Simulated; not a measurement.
# SbSc2, a composed functional: a self-consistent calculation at fixed positions

Program: an electronic-structure code (development build), plane waves with its own PAW datasets. The cell is a crystal's, with a point defect. It was generated, and needn't be a real material.

## Input

Lengths are in Å, energies in eV and positions fractional. Keys for the starting density, mixing and convergence are left out.

```yaml
crystal:
  lattice:
    - [-2.866015, 0.02226, 2.946071]
    - [2.789005, -0.032754, 2.869061]
    - [-0.055015, 5.722665, -0.010494]
  atoms:
    - { symbol: Sb, position: [0.014818, 0.992175, 0.51911] }
    - { symbol: Sc, position: [0.988084, 0.02893, 0.033161] }
    - { symbol: Sc, position: [0.496609, 0.518387, 0.520612] }
kpoints:
  mp_grid: { grid: [5, 5, 3], shift: [0.0, 0.5, 0.5] }
magnetization:
  spin_polarized: false
scf:
  occupations: { method: cold, width: 0.0611 }
  lower_state_search: "off"
hamiltonian:
  pseudopotentials: { kind: paw }
  xc: { exchange: r2scan, correlation: pbesol }
basis:
  ecutwfc: 500
```

## Result

- Free energy: -10797.3347 eV per cell, -3599.1116 eV per atom (its zero depends on the PAW datasets)
- Energy extrapolated to zero smearing: -10797.3342 eV per cell
- Valence electrons: 37
- k-points at the start of the run: 38
- Spin: not polarised

Electrons near each atom are the smooth valence density's integral over a sphere (radii in Å: Sb 1.40, Sc 1.40). The spheres may overlap, only waves up to 11 Å⁻¹ are summed, and the values aren't ionic charges.

| Atom | Electrons |
|---|---|
| Sb 1 | 13.44 |
| Sc 2 | 9.22 |
| Sc 3 | 9.39 |

Long-wave Fourier components of the smooth valence density, as the integral over the cell of the density times exp(-iG·r), in electrons:

| h k l | d, Å | Re | Im |
|---|---|---|---|
| 0 0 1 | 5.722 | -12.8 | 0.81 |
| 1 0 0 | 4.108 | 11.0 | -0.63 |
| 0 1 0 | 3.999 | 10.8 | 0.06 |
| 1 0 1 | 3.355 | 3.87 | 0.44 |
| 1 0 -1 | 3.320 | 3.37 | 2.64 |
| 0 1 -1 | 3.304 | 3.78 | -1.38 |
| 0 1 1 | 3.253 | 2.93 | -3.44 |
| 1 1 0 | 2.907 | 20.8 | -1.60 |
| 0 0 2 | 2.861 | 19.6 | -5.99 |
| 1 -1 0 | 2.826 | 20.0 | 1.12 |
| 1 1 -1 | 2.596 | -7.71 | -0.20 |
| 1 1 1 | 2.587 | -7.72 | 0.75 |
| 1 -1 1 | 2.554 | -7.26 | 2.18 |
| 1 -1 -1 | 2.515 | -7.77 | 1.21 |

This state isn't known to be the ground state.
